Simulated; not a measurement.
# Ho2Au6, PBE: a self-consistent calculation at fixed positions

Program: an electronic-structure code (development build), plane waves with its own PAW datasets. The cell matches entry 1510499 of the Crystallography Open Database, at 0.973 times its volume per atom.

## Input

Lengths are in Å, energies in eV and positions fractional. Keys for the starting density, mixing and convergence are left out.

```yaml
crystal:
  lattice:
    - [6.00448387, 0.0, 0.0]
    - [0.0, 4.92066849, 0.0]
    - [0.0, 0.0, 5.03996943]
  atoms:
    - { symbol: Ho, position: [0.0, 0.0, 0.655], spin: 4.0 }
    - { symbol: Ho, position: [0.5, 0.5, 0.345], spin: -4.0 }
    - { symbol: Au, position: [0.25, 0.0, 0.155] }
    - { symbol: Au, position: [0.75, 0.0, 0.155] }
    - { symbol: Au, position: [0.75, 0.5, 0.845] }
    - { symbol: Au, position: [0.25, 0.5, 0.845] }
    - { symbol: Au, position: [0.0, 0.5, 0.345] }
    - { symbol: Au, position: [0.5, 0.0, 0.655] }
kpoints:
  mp_grid: { grid: [3, 4, 4], shift: [0.5, 0.5, 0.0] }
magnetization:
  spin_polarized: true
scf:
  occupations: { method: fermi_dirac }
hamiltonian:
  pseudopotentials: { kind: paw }
  xc: pbe
basis:
  ecutwfc: 420
```

## Result

- Free energy: -101539.5808 eV per cell, -12692.4476 eV per atom (its zero depends on the PAW datasets)
- Energy extrapolated to zero smearing: -101539.4612 eV per cell
- Valence electrons: 156
- k-points at the start of the run: 24 (the crystal's symmetry wasn't imposed)
- Spin: collinear
- Total spin moment of the cell: about 0.0 μB

Electrons near each atom are the smooth valence density's integral over a sphere (radii in Å: Ho 1.40, Au 1.40). The spheres may overlap, only waves up to 11 Å⁻¹ are summed, and the values aren't ionic charges. The spin moments are the program's own, from other spheres that don't overlap.

| Atom | Electrons | Spin moment, μB |
|---|---|---|
| Ho 1 | 19.01 | 3.67 |
| Ho 2 | 19.01 | -3.67 |
| Au 3 | 17.92 | 0.00 |
| Au 4 | 17.92 | 0.00 |
| Au 5 | 17.92 | 0.00 |
| Au 6 | 17.92 | 0.00 |
| Au 7 | 17.92 | 0.00 |
| Au 8 | 17.92 | 0.00 |

Long-wave Fourier components of the smooth valence density, as its integral over the cell times exp(-iG·r), in electrons:

| h k l | d, Å | Re | Im |
|---|---|---|---|
| 0 0 1 | 5.040 | -1.87 | 0.00 |
| 1 0 1 | 3.860 | 0.00 | 2.66 |
| 1 0 -1 | 3.860 | 0.00 | -2.66 |
| 1 1 0 | 3.806 | 3.25 | 0.00 |
| 1 -1 0 | 3.806 | 3.25 | 0.00 |
| 0 1 1 | 3.521 | 0.00 | 2.63 |
| 0 1 -1 | 3.521 | 0.00 | -2.63 |
| 1 1 1 | 3.037 | -1.94 | 0.00 |
| 1 1 -1 | 3.037 | -1.94 | 0.00 |
| 1 -1 1 | 3.037 | -1.94 | 0.00 |
| 1 -1 -1 | 3.037 | -1.94 | 0.00 |
| 2 0 0 | 3.002 | 3.62 | 0.00 |
| 2 0 1 | 2.579 | -47.4 | 0.00 |
| 2 0 -1 | 2.579 | -47.4 | 0.00 |

This state isn't known to be the ground state. An open f shell has many self-consistent states, and a run often ends in a higher one.
